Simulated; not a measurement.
# CS2Bi, a composed functional: a self-consistent calculation at fixed positions

Program: an electronic-structure code (development build), plane waves with its own PAW datasets. The cell is a known structure type with other elements put in, then strained and with its atoms displaced. It was generated, and needn't be a real material.

## Input

Lengths are in Å, energies in eV and positions fractional. Keys for the starting density, mixing and convergence are left out.

```yaml
crystal:
  lattice:
    - [1.900485, 3.283228, 0.00501]
    - [-1.908116, 3.287634, 0.001964]
    - [0.008296, -2.182683, 7.136908]
  atoms:
    - { symbol: C, position: [0.978159, 0.998685, 0.994974] }
    - { symbol: S, position: [0.262328, 0.293188, 0.797945] }
    - { symbol: S, position: [0.696628, 0.712733, 0.174157] }
    - { symbol: Bi, position: [0.523865, 0.502357, 0.49482] }
kpoints:
  mp_grid: { grid: [6, 6, 3], shift: [0.0, 0.0, 0.5] }
magnetization:
  spin_polarized: false
scf:
  occupations: { method: fermi_dirac }
  lower_state_search: "off"
hamiltonian:
  pseudopotentials: { kind: paw }
  xc: { exchange: r2scan, correlation: pbe }
basis:
  ecutwfc: 500
```

## Result

- Free energy: -14466.3718 eV per cell, -3616.5929 eV per atom (its zero depends on the PAW datasets)
- Energy extrapolated to zero smearing: -14466.3386 eV per cell
- Valence electrons: 31
- k-points at the start of the run: 56
- Spin: not polarised

Electrons near each atom are the smooth valence density's integral over a sphere (radii in Å: C 1.06, S 1.32, Bi 1.40). The spheres may overlap, only waves up to 11 Å⁻¹ are summed, and the values aren't ionic charges.

| Atom | Electrons |
|---|---|
| C 1 | 2.92 |
| S 2 | 5.03 |
| S 3 | 5.01 |
| Bi 4 | 12.51 |

Long-wave Fourier components of the smooth valence density, as its integral over the cell times exp(-iG·r), in electrons:

| h k l | d, Å | Re | Im |
|---|---|---|---|
| 0 0 1 | 7.139 | -5.50 | 0.05 |
| 0 0 2 | 3.570 | 6.92 | -0.07 |
| 0 1 0 | 3.260 | -7.60 | 0.16 |
| 1 0 0 | 3.255 | -7.24 | 1.41 |
| 1 1 -1 | 3.246 | -5.57 | 1.90 |
| 0 1 -1 | 3.153 | 4.92 | 0.14 |
| 1 0 -1 | 3.144 | 4.79 | -1.48 |
| 1 1 0 | 3.143 | 5.30 | -1.57 |
| 0 1 1 | 2.808 | 12.8 | 0.45 |
| 1 0 1 | 2.807 | 12.8 | 0.29 |
| 1 1 -2 | 2.798 | 13.2 | -1.77 |
| 0 1 -2 | 2.614 | -6.75 | 0.80 |
| 1 1 1 | 2.610 | -7.68 | 0.62 |
| 1 0 -2 | 2.607 | -6.78 | 1.64 |

This state isn't known to be the ground state.
